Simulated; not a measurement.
# Ba2Pd2P2F2, PBE +U: a self-consistent calculation at fixed positions

Program: an electronic-structure code (development build), plane waves with its own PAW datasets. The cell is a known structure type with other elements put in, then strained and with its atoms displaced. It was generated, and needn't be a real material.

## Input

Lengths are in Å, energies in eV and positions fractional. Keys for the starting density, mixing and convergence are left out.

```yaml
crystal:
  lattice:
    - [4.262635, 0.049054, -0.030195]
    - [0.049054, 4.310217, -0.100888]
    - [-0.068666, -0.229429, 9.868932]
  atoms:
    - { symbol: Ba, position: [0.247397, 0.187859, 0.319117] }
    - { symbol: Ba, position: [0.713593, 0.737173, 0.691875] }
    - { symbol: Pd, position: [0.202708, 0.767162, 0.981068] }
    - { symbol: Pd, position: [0.76237, 0.224509, 0.025438] }
    - { symbol: P, position: [0.731212, 0.835755, 0.148678] }
    - { symbol: P, position: [0.217361, 0.298455, 0.859602] }
    - { symbol: F, position: [0.301298, 0.73949, 0.504728] }
    - { symbol: F, position: [0.773868, 0.254501, 0.533882] }
kpoints:
  mp_grid: { grid: [4, 4, 2], shift: [0.5, 0.0, 0.5] }
magnetization:
  spin_polarized: true
scf:
  occupations: { method: fermi_dirac }
hamiltonian:
  pseudopotentials: { kind: paw }
  xc: pbe
  hubbard:
    projectors: all-electron-ortho-atomic
    sites: [{ species: Pd, l: d, u_eff: 3.9 }, { species: F, l: p, u_eff: 0.0 }]
    v: [{ species: [Pd, F], l: [d, p], v: 0.36, r_cut: 5.667 }]
basis:
  ecutwfc: 420
```

## Result

- Free energy: -28978.4063 eV per cell, -3622.3008 eV per atom (its zero depends on the PAW datasets)
- Energy extrapolated to zero smearing: -28978.3325 eV per cell
- Valence electrons: 80
- k-points at the start of the run: 16
- Spin: collinear, with every site's spin moment under 0.01 μB

Electrons near each atom are the smooth valence density's integral over a sphere (radii in Å: Ba 1.40, Pd 1.40, P 1.39, F 0.96). The spheres may overlap, only waves up to 11 Å⁻¹ are summed, and the values aren't ionic charges.

| Atom | Electrons |
|---|---|
| Ba 1 | 7.34 |
| Ba 2 | 7.36 |
| Pd 3 | 17.37 |
| Pd 4 | 17.48 |
| P 5 | 4.68 |
| P 6 | 4.42 |
| F 7 | 6.68 |
| F 8 | 6.67 |

Long-wave Fourier components of the smooth valence density, as its integral over the cell times exp(-iG·r), in electrons:

| h k l | d, Å | Re | Im |
|---|---|---|---|
| 0 0 1 | 9.860 | 19.3 | 1.08 |
| 0 0 2 | 4.930 | 31.2 | -3.66 |
| 0 1 0 | 4.306 | 5.66 | 0.23 |
| 1 0 0 | 4.261 | 3.35 | 0.78 |
| 0 1 -1 | 4.015 | 11.9 | 4.24 |
| 1 0 -1 | 3.931 | 9.00 | 0.64 |
| 1 0 1 | 3.893 | 4.38 | 0.64 |
| 0 1 1 | 3.881 | -3.83 | -4.12 |
| 0 1 -2 | 3.320 | 1.40 | 0.62 |
| 0 0 3 | 3.287 | 15.6 | 2.16 |
| 1 0 -2 | 3.245 | -14.1 | -2.21 |
| 1 0 2 | 3.203 | 21.8 | 0.92 |
| 0 1 2 | 3.171 | 1.48 | -0.31 |
| 1 1 0 | 3.063 | 24.3 | -0.74 |

This state isn't known to be the ground state.
